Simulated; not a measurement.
# Cr3In, a composed functional: a self-consistent calculation at fixed positions

Program: an electronic-structure code (development build), plane waves with its own PAW datasets. The cell is a known structure type with other elements put in, at an estimated volume. It was generated, and needn't be a real material.

## Input

Lengths are in Å, energies in eV and positions fractional. Keys for the starting density, mixing and convergence are left out.

```yaml
crystal:
  lattice:
    - [4.186933, 0.0, 0.0]
    - [0.0, 4.186933, 0.0]
    - [0.0, 0.0, 4.186933]
  atoms:
    - { symbol: Cr, position: [0.0, 0.5, 0.5], spin: 3.0 }
    - { symbol: Cr, position: [0.5, 0.0, 0.5], spin: 3.0 }
    - { symbol: Cr, position: [0.5, 0.5, 0.0], spin: -3.0 }
    - { symbol: In, position: [0.0, 0.0, 0.0], spin: 0.0 }
kpoints:
  mp_grid: { grid: [4, 4, 4], shift: [0, 0, 0] }
magnetization:
  spin_polarized: true
scf:
  occupations: { method: gaussian, width: 0.0239 }
hamiltonian:
  pseudopotentials: { kind: paw }
  xc: { exchange: pbe, correlation: pbe, exx: { coeff: 0.142 } }
basis:
  ecutwfc: 420
```

## Result

- Free energy: -15730.0140 eV per cell, -3932.5035 eV per atom (its zero depends on the PAW datasets)
- Energy extrapolated to zero smearing: -15730.0140 eV per cell
- Valence electrons: 55
- k-points at the start of the run: 18
- Spin: collinear
- Total spin moment of the cell: about 4.1 μB

Electrons near each atom are the smooth valence density's integral over a sphere (radii in Å: Cr 1.40, In 1.40). The spheres may overlap, only waves up to 11 Å⁻¹ are summed, and the values aren't ionic charges. The spin moments are the program's own, from other spheres that don't overlap.

| Atom | Electrons | Spin moment, μB |
|---|---|---|
| Cr 1 | 13.02 | 3.82 |
| Cr 2 | 13.02 | 3.82 |
| Cr 3 | 13.04 | -3.80 |
| In 4 | 11.60 | -0.06 |

Long-wave Fourier components of the smooth valence density, as its integral over the cell times exp(-iG·r), in electrons:

| h k l | d, Å | Re | Im |
|---|---|---|---|
| 0 0 1 | 4.187 | -1.63 | 0.00 |
| 0 1 0 | 4.187 | -1.61 | 0.00 |
| 1 0 0 | 4.187 | -1.61 | 0.00 |
| 0 1 1 | 2.961 | -1.82 | 0.00 |
| 0 1 -1 | 2.961 | -1.82 | 0.00 |
| 1 0 1 | 2.961 | -1.82 | 0.00 |
| 1 0 -1 | 2.961 | -1.82 | 0.00 |
| 1 1 0 | 2.961 | -1.77 | 0.00 |
| 1 -1 0 | 2.961 | -1.77 | 0.00 |
| 1 1 1 | 2.417 | 29.9 | 0.00 |
| 1 1 -1 | 2.417 | 29.9 | 0.00 |
| 1 -1 1 | 2.417 | 29.9 | 0.00 |
| 1 -1 -1 | 2.417 | 29.9 | 0.00 |
| 0 0 2 | 2.094 | 26.0 | 0.00 |

This state isn't known to be the ground state.
